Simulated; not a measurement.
# MgScNi, HSE06: a self-consistent calculation at fixed positions

Program: an electronic-structure code (development build), plane waves with its own PAW datasets. The cell is a known structure type with other elements put in, then strained and with its atoms displaced. It was generated, and needn't be a real material.

## Input

Lengths are in Å, energies in eV and positions fractional. Keys for the starting density, mixing and convergence are left out.

```yaml
crystal:
  lattice:
    - [-0.023742, 2.969645, 2.989934]
    - [2.954515, -0.022038, 2.98823]
    - [2.954478, 2.967905, -0.022001]
  atoms:
    - { symbol: Mg, position: [0.513594, 0.491921, 0.520033], spin: 0.0 }
    - { symbol: Sc, position: [0.198099, 0.267125, 0.255233], spin: 0.0 }
    - { symbol: Ni, position: [0.001463, 0.03367, 0.978512], spin: 2.0 }
kpoints:
  mp_grid: { grid: [3, 3, 3], shift: [0, 0, 0] }
magnetization:
  spin_polarized: true
scf:
  occupations: { method: fermi_dirac }
hamiltonian:
  pseudopotentials: { kind: paw }
  xc: hse06
basis:
  ecutwfc: 420
```

## Result

The hybrid ran on the mesh above. Its free energy and density were then corrected to a 5×5×5 mesh, by adding the change that a PBE run showed between the two meshes.

- Free energy: -9895.4644 eV per cell, -3298.4881 eV per atom (its zero depends on the PAW datasets)
- Valence electrons: 39
- k-points at the start of the run: 14
- Spin: collinear, with every site's spin moment under 0.01 μB

Electrons near each atom are the smooth valence density's integral over a sphere (radii in Å: Mg 1.40, Sc 1.40, Ni 1.38). The spheres may overlap, only waves up to 11 Å⁻¹ are summed, and the values aren't ionic charges.

| Atom | Electrons |
|---|---|
| Mg 1 | 9.26 |
| Sc 2 | 9.83 |
| Ni 3 | 17.77 |

Long-wave Fourier components of the smooth valence density, as its integral over the cell times exp(-iG·r), in electrons:

| h k l | d, Å | Re | Im |
|---|---|---|---|
| 1 0 0 | 3.454 | 9.31 | -6.06 |
| 0 1 0 | 3.451 | 5.98 | -10.4 |
| 0 0 1 | 3.451 | 6.75 | -4.01 |
| 1 1 1 | 3.417 | 5.79 | 6.72 |
| 1 1 0 | 3.000 | 14.2 | -4.61 |
| 1 0 1 | 2.980 | 14.4 | -1.56 |
| 0 1 1 | 2.966 | 14.4 | -0.70 |
| 0 1 -1 | 2.121 | 20.6 | -3.03 |
| 1 0 -1 | 2.118 | 20.9 | 0.21 |
| 1 -1 0 | 2.111 | 20.6 | 3.27 |
| 2 1 1 | 2.107 | 20.5 | -0.32 |
| 1 2 1 | 2.101 | 20.7 | -3.51 |
| 1 1 2 | 2.094 | 20.8 | -0.47 |
| 1 1 -1 | 1.812 | 4.52 | -7.23 |

This state isn't known to be the ground state.
